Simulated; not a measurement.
# SbOsTb, PBE: a self-consistent calculation at fixed positions

Program: an electronic-structure code (development build), plane waves with its own PAW datasets. The cell is a known structure type with other elements put in, then strained and with its atoms displaced. It was generated, and needn't be a real material.

## Input

Lengths are in Å, energies in eV and positions fractional. Keys for the starting density, mixing and convergence are left out.

```yaml
crystal:
  lattice:
    - [-0.039221, 3.149704, 3.193799]
    - [3.166868, -0.02878, 3.183357]
    - [3.228462, 3.200857, -0.090374]
  atoms:
    - { symbol: Sb, position: [0.985965, 0.983677, 0.03201] }
    - { symbol: Os, position: [0.253057, 0.245925, 0.252164] }
    - { symbol: Tb, position: [0.51613, 0.533038, 0.484519] }
kpoints:
  mp_grid: { grid: [5, 5, 5], shift: [0.5, 0.0, 0.0] }
magnetization:
  spin_polarized: false
scf:
  occupations: { method: fermi_dirac }
  lower_state_search: "off"
hamiltonian:
  pseudopotentials: { kind: paw }
  xc: pbe
basis:
  ecutwfc: 420
```

## Result

- Free energy: -27807.9137 eV per cell, -9269.3046 eV per atom (its zero depends on the PAW datasets)
- Energy extrapolated to zero smearing: -27807.5466 eV per cell
- Valence electrons: 50
- k-points at the start of the run: 63
- Spin: not polarised

Electrons near each atom are the smooth valence density's integral over a sphere (radii in Å: Sb 1.40, Os 1.40, Tb 1.40). The spheres may overlap, only waves up to 11 Å⁻¹ are summed, and the values aren't ionic charges.

| Atom | Electrons |
|---|---|
| Sb 1 | 13.29 |
| Os 2 | 15.04 |
| Tb 3 | 17.19 |

Long-wave Fourier components of the smooth valence density, as its integral over the cell times exp(-iG·r), in electrons:

| h k l | d, Å | Re | Im |
|---|---|---|---|
| 0 0 1 | 3.788 | -3.42 | -14.6 |
| 1 0 0 | 3.709 | -3.29 | -8.73 |
| 0 1 0 | 3.694 | -2.57 | -7.14 |
| 1 1 1 | 3.650 | -2.72 | 13.6 |
| 1 1 0 | 3.232 | 11.1 | -2.03 |
| 0 1 1 | 3.216 | 11.7 | -2.39 |
| 1 0 1 | 3.189 | 11.7 | -0.78 |
| 1 0 -1 | 2.316 | 22.1 | 0.12 |
| 0 1 -1 | 2.299 | 21.6 | -0.43 |
| 1 1 2 | 2.272 | 21.9 | -2.58 |
| 1 -1 0 | 2.257 | 21.8 | 0.56 |
| 1 2 1 | 2.245 | 20.9 | -2.88 |
| 2 1 1 | 2.242 | 21.3 | -2.37 |
| 1 1 -1 | 1.977 | -1.50 | 0.30 |

This state isn't known to be the ground state.
